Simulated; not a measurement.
# Be2Se2, a composed functional: a self-consistent calculation at fixed positions

Program: an electronic-structure code (development build), plane waves with its own PAW datasets. The cell is strained, with displaced atoms. It was generated, and needn't be a real material.

## Input

Lengths are in Å, energies in eV and positions fractional. Keys for the starting density, mixing and convergence are left out.

```yaml
crystal:
  lattice:
    - [-2.550433, -0.07313, 2.586041]
    - [2.472489, -0.000173, 2.508097]
    - [0.072957, 5.031918, -0.073303]
  atoms:
    - { symbol: Be, position: [0.00052, 0.010528, 0.984842] }
    - { symbol: Be, position: [0.47011, 0.499902, 0.477829] }
    - { symbol: Se, position: [0.053601, 0.438554, 0.279066] }
    - { symbol: Se, position: [0.526285, 0.99472, 0.793244] }
kpoints:
  mp_grid: { grid: [5, 5, 4], shift: [0.5, 0.5, 0.5] }
magnetization:
  spin_polarized: false
scf:
  occupations: { method: gaussian, width: 0.0711 }
  lower_state_search: "off"
hamiltonian:
  pseudopotentials: { kind: paw }
  xc: { exchange: rpbe, correlation: lda }
basis:
  ecutwfc: 420
```

## Result

- Free energy: -11221.7377 eV per cell, -2805.4344 eV per atom (its zero depends on the PAW datasets)
- Energy extrapolated to zero smearing: -11221.7377 eV per cell
- Valence electrons: 36
- k-points at the start of the run: 50
- Spin: not polarised

Electrons near each atom are the smooth valence density's integral over a sphere (radii in Å: Be 1.31, Se 1.40). The spheres may overlap, only waves up to 11 Å⁻¹ are summed, and the values aren't ionic charges.

| Atom | Electrons |
|---|---|
| Be 1 | 2.54 |
| Be 2 | 2.61 |
| Se 3 | 15.52 |
| Se 4 | 15.43 |

Long-wave Fourier components of the smooth valence density, as its integral over the cell times exp(-iG·r), in electrons:

| h k l | d, Å | Re | Im |
|---|---|---|---|
| 0 0 1 | 5.029 | 1.20 | -0.33 |
| 1 0 0 | 3.630 | -0.50 | -2.21 |
| 0 1 0 | 3.522 | 0.87 | -4.20 |
| 1 0 -1 | 3.002 | 1.71 | 21.8 |
| 1 0 1 | 2.888 | -8.91 | -18.8 |
| 0 1 1 | 2.885 | 1.41 | 21.0 |
| 0 1 -1 | 2.884 | 10.0 | -19.4 |
| 1 1 0 | 2.545 | -18.7 | 0.90 |
| 0 0 2 | 2.514 | -16.6 | 8.61 |
| 1 -1 0 | 2.510 | -16.0 | 8.42 |
| 1 1 -1 | 2.297 | 0.81 | 0.04 |
| 1 -1 -1 | 2.272 | -5.21 | 1.23 |
| 1 1 1 | 2.246 | -2.21 | 0.52 |
| 1 -1 1 | 2.221 | 2.94 | -2.41 |

This state isn't known to be the ground state.
